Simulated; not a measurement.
# Se3Sb2Tl2, PBE: a self-consistent calculation at fixed positions

Program: an electronic-structure code (development build), plane waves with its own PAW datasets. The cell is a crystal's, with a point defect. It was generated, and needn't be a real material.

## Input

Lengths are in Å, energies in eV and positions fractional. Keys for the starting density, mixing and convergence are left out.

```yaml
crystal:
  lattice:
    - [4.106904, 0.001341, 0.054847]
    - [0.001443, 4.607313, -0.039347]
    - [0.157455, -0.104926, 11.845172]
  atoms:
    - { symbol: Se, position: [0.01932, 0.508997, 0.270228] }
    - { symbol: Se, position: [0.994997, 0.506204, 0.728907] }
    - { symbol: Se, position: [0.482572, 0.482445, 0.229041] }
    - { symbol: Sb, position: [0.01301, 0.999392, 0.995825] }
    - { symbol: Sb, position: [0.504273, 0.985663, 0.505099] }
    - { symbol: Tl, position: [0.504557, 0.516611, 0.99818] }
    - { symbol: Tl, position: [0.01488, 0.482727, 0.500722] }
kpoints:
  mp_grid: { grid: [5, 4, 2], shift: [0.0, 0.5, 0.5] }
magnetization:
  spin_polarized: false
scf:
  occupations: { method: cold, width: 0.1697 }
  lower_state_search: "off"
hamiltonian:
  pseudopotentials: { kind: paw }
  xc: pbe
basis:
  ecutwfc: 420
```

## Result

- Free energy: -52258.3156 eV per cell, -7465.4737 eV per atom (its zero depends on the PAW datasets)
- Energy extrapolated to zero smearing: -52258.3152 eV per cell
- Valence electrons: 104
- k-points at the start of the run: 20
- Spin: not polarised

Electrons near each atom are the smooth valence density's integral over a sphere (radii in Å: Se 1.40, Sb 1.40, Tl 1.40). The spheres may overlap, only waves up to 11 Å⁻¹ are summed, and the values aren't ionic charges.

| Atom | Electrons |
|---|---|
| Se 1 | 15.70 |
| Se 2 | 14.66 |
| Se 3 | 15.71 |
| Sb 4 | 12.91 |
| Sb 5 | 12.90 |
| Tl 6 | 11.29 |
| Tl 7 | 11.34 |

Long-wave Fourier components of the smooth valence density, as its integral over the cell times exp(-iG·r), in electrons:

| h k l | d, Å | Re | Im |
|---|---|---|---|
| 0 0 1 | 11.841 | -1.98 | -14.2 |
| 0 0 2 | 5.920 | 5.47 | -3.88 |
| 0 1 0 | 4.607 | -35.8 | 0.85 |
| 0 1 -1 | 4.319 | 2.98 | -12.6 |
| 0 1 1 | 4.268 | 0.52 | 13.8 |
| 1 0 0 | 4.106 | 12.7 | -3.70 |
| 0 0 3 | 3.947 | 4.75 | 13.7 |
| 1 0 1 | 3.912 | -4.26 | 12.1 |
| 1 0 -1 | 3.848 | 2.18 | -12.3 |
| 0 1 -2 | 3.667 | 39.2 | -1.97 |
| 0 1 2 | 3.606 | 38.2 | 4.11 |
| 1 0 2 | 3.417 | -11.1 | 5.05 |
| 1 0 -2 | 3.333 | -11.3 | -2.60 |
| 1 1 0 | 3.067 | -11.1 | 2.20 |

This state isn't known to be the ground state.
